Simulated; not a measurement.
# Cs2PdB2, PBE with spin-orbit coupling: a self-consistent calculation at fixed positions

Program: an electronic-structure code (development build), plane waves with its own PAW datasets. The cell is a known structure type with other elements put in, at an estimated volume. It was generated, and needn't be a real material.

## Input

Lengths are in Å, energies in eV and positions fractional. Keys for the starting density, mixing and convergence are left out.

```yaml
crystal:
  lattice:
    - [2.840978, 4.920718, 0.0]
    - [-2.840978, 4.920718, 0.0]
    - [0.0, 0.0, 5.352574]
  atoms:
    - { symbol: Cs, position: [0.3333, 0.3334, 0.2736] }
    - { symbol: Cs, position: [0.6667, 0.6666, 0.7264] }
    - { symbol: Pd, position: [0.0, 0.0, 0.0] }
    - { symbol: B, position: [0.0, 0.0, 0.3811] }
    - { symbol: B, position: [0.0, 0.0, 0.6189] }
kpoints:
  mp_grid: { grid: [4, 4, 4], shift: [0.0, 0.0, 0.0] }
magnetization:
  noncollinear: true
  spin_orbit: true
scf:
  occupations: { method: fermi_dirac }
hamiltonian:
  pseudopotentials: { kind: paw_fr }
  xc: pbe
basis:
  ecutwfc: 420
```

## Result

- Free energy: -18632.4934 eV per cell, -3726.4987 eV per atom (its zero depends on the PAW datasets)
- Energy extrapolated to zero smearing: -18632.4260 eV per cell
- Valence electrons: 42
- k-points at the start of the run: 24
- Spin: spinor wavefunctions, with every site's spin moment under 0.01 μB

Electrons near each atom are the smooth valence density's integral over a sphere (radii in Å: Cs 1.40, Pd 1.40, B 1.15). The spheres may overlap, only waves up to 11 Å⁻¹ are summed, and the values aren't ionic charges.

| Atom | Electrons |
|---|---|
| Cs 1 | 6.70 |
| Cs 2 | 6.70 |
| Pd 3 | 17.43 |
| B 4 | 3.34 |
| B 5 | 3.34 |

Long-wave Fourier components of the smooth valence density, as its integral over the cell times exp(-iG·r), in electrons:

| h k l | d, Å | Re | Im |
|---|---|---|---|
| 0 0 1 | 5.353 | 10.2 | 0.00 |
| 0 1 0 | 4.921 | 14.3 | 0.00 |
| 1 0 0 | 4.921 | 14.3 | 0.00 |
| 1 1 0 | 4.921 | 14.3 | 0.00 |
| 0 1 1 | 3.623 | 4.04 | 0.00 |
| 0 1 -1 | 3.623 | 18.3 | 0.00 |
| 1 0 1 | 3.623 | 4.04 | 0.00 |
| 1 0 -1 | 3.623 | 18.3 | 0.00 |
| 1 1 1 | 3.623 | 18.3 | 0.00 |
| 1 1 -1 | 3.623 | 4.04 | 0.00 |
| 1 -1 0 | 2.841 | 18.8 | 0.00 |
| 1 2 0 | 2.841 | 18.8 | 0.00 |
| 2 1 0 | 2.841 | 18.8 | 0.00 |
| 0 0 2 | 2.676 | 6.44 | 0.00 |

This state isn't known to be the ground state.
